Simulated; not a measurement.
# SeH, PBE: a self-consistent calculation at fixed positions

Program: an electronic-structure code (development build), plane waves with its own PAW datasets. The system is an isolated atom, molecule or cluster in a periodic box.

## Input

Lengths are in Å, energies in eV and positions fractional. Keys for the starting density, mixing and convergence are left out.

```yaml
crystal:
  lattice:
    - [11.78949, 0.0, 0.0]
    - [0.0, 10.458747, 0.0]
    - [0.0, 0.0, 11.65836]
  atoms:
    - { symbol: Se, position: [0.544184627, 0.494828349, 0.462248336], spin: 1.0 }
    - { symbol: H, position: [0.455815373, 0.505171651, 0.537751664] }
kpoints:
  mp_grid: { grid: [1, 1, 1], shift: [0.0, 0.0, 0.0] }
magnetization:
  spin_polarized: true
scf:
  occupations: { method: fermi_dirac }
hamiltonian:
  pseudopotentials: { kind: paw }
  xc: pbe
basis:
  ecutwfc: 420
```

## Result

- Free energy: -5483.3720 eV per cell, -2741.6860 eV per atom (its zero depends on the PAW datasets)
- Energy extrapolated to zero smearing: -5483.3026 eV per cell
- Valence electrons: 17
- k-points at the start of the run: 1
- Spin: collinear
- Total spin moment of the cell: about 1.0 μB

Electrons near each atom are the smooth valence density's integral over a sphere (radii in Å: Se 1.40, H 0.66). The spheres may overlap, only waves up to 11 Å⁻¹ are summed, and the values aren't ionic charges. The spin moments are the program's own, from other spheres that don't overlap.

| Atom | Electrons | Spin moment, μB |
|---|---|---|
| Se 1 | 14.98 | 0.06 |
| H 2 | 0.80 | 0.00 |

Long-wave Fourier components of the smooth valence density, as its integral over the cell times exp(-iG·r), in electrons:

| h k l | d, Å | Re | Im |
|---|---|---|---|
| 1 0 0 | 11.790 | -15.9 | 4.03 |
| 0 0 1 | 11.658 | -16.0 | -3.45 |
| 0 1 0 | 10.459 | -16.3 | -0.47 |
| 1 0 1 | 8.290 | 15.9 | -0.57 |
| 1 0 -1 | 8.290 | 14.0 | -7.03 |
| 1 1 0 | 7.824 | 15.4 | -3.42 |
| 1 -1 0 | 7.824 | 15.1 | -4.31 |
| 0 1 1 | 7.785 | 15.3 | 3.76 |
| 0 1 -1 | 7.785 | 15.5 | -2.86 |
| 1 1 1 | 6.497 | -15.4 | 0.11 |
| 1 1 -1 | 6.497 | -13.7 | 6.36 |
| 1 -1 1 | 6.497 | -15.3 | 1.00 |
| 1 -1 -1 | 6.497 | -13.2 | 7.15 |
| 2 0 0 | 5.895 | 12.9 | -7.09 |

This state isn't known to be the ground state.
